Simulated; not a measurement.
# LuO3C2, r2SCAN: a self-consistent calculation at fixed positions

Program: an electronic-structure code (development build), plane waves with its own PAW datasets. The system is an isolated atom, molecule or cluster in a periodic box.

## Input

Lengths are in Å, energies in eV and positions fractional. Keys for the starting density, mixing and convergence are left out.

```yaml
crystal:
  lattice:
    - [17.112158, 0.0, 0.0]
    - [0.0, 17.112158, 0.0]
    - [0.0, 0.0, 17.112158]
  atoms:
    - { symbol: Lu, position: [0.5, 0.5, 0.5] }
    - { symbol: O, position: [0.629372014, 0.5, 0.5] }
    - { symbol: C, position: [0.428900805, 0.623147418, 0.5] }
    - { symbol: O, position: [0.395298964, 0.681347513, 0.5] }
    - { symbol: C, position: [0.428900805, 0.376852582, 0.5] }
    - { symbol: O, position: [0.395298964, 0.318652487, 0.5] }
kpoints:
  mp_grid: { grid: [1, 1, 1], shift: [0.0, 0.0, 0.0] }
magnetization:
  spin_polarized: true
scf:
  occupations: { method: fermi_dirac }
hamiltonian:
  pseudopotentials: { kind: paw }
  xc: r2scan
basis:
  ecutwfc: 500
```

## Result

- Free energy: -16945.8192 eV per cell, -2824.3032 eV per atom (its zero depends on the PAW datasets)
- Energy extrapolated to zero smearing: -16945.7571 eV per cell
- Valence electrons: 51
- k-points at the start of the run: 1
- Spin: collinear
- Total spin moment of the cell: about 1.0 μB

Electrons near each atom are the smooth valence density's integral over a sphere (radii in Å: Lu 1.40, O 0.95, C 1.06). The spheres may overlap, only waves up to 11 Å⁻¹ are summed, and the values aren't ionic charges. The spin moments are the program's own, from other spheres that don't overlap.

| Atom | Electrons | Spin moment, μB |
|---|---|---|
| Lu 1 | 22.83 | 0.10 |
| O 2 | 5.41 | -0.17 |
| C 3 | 4.75 | 0.04 |
| O 4 | 5.97 | 0.06 |
| C 5 | 4.75 | 0.04 |
| O 6 | 5.97 | 0.06 |

Long-wave Fourier components of the smooth valence density, as its integral over the cell times exp(-iG·r), in electrons:

| h k l | d, Å | Re | Im |
|---|---|---|---|
| 0 0 1 | 17.112 | -50.3 | 0.00 |
| 0 1 0 | 17.112 | -41.1 | 0.00 |
| 1 0 0 | 17.112 | -44.9 | -5.90 |
| 0 1 1 | 12.100 | 40.6 | 0.00 |
| 0 1 -1 | 12.100 | 40.6 | 0.00 |
| 1 0 1 | 12.100 | 44.4 | 5.82 |
| 1 0 -1 | 12.100 | 44.4 | 5.82 |
| 1 1 0 | 12.100 | 36.9 | 0.64 |
| 1 -1 0 | 12.100 | 36.9 | 0.64 |
| 1 1 1 | 9.880 | -36.4 | -0.63 |
| 1 1 -1 | 9.880 | -36.4 | -0.63 |
| 1 -1 1 | 9.880 | -36.4 | -0.63 |
| 1 -1 -1 | 9.880 | -36.4 | -0.63 |
| 0 0 2 | 8.556 | 48.4 | 0.00 |

This state isn't known to be the ground state.
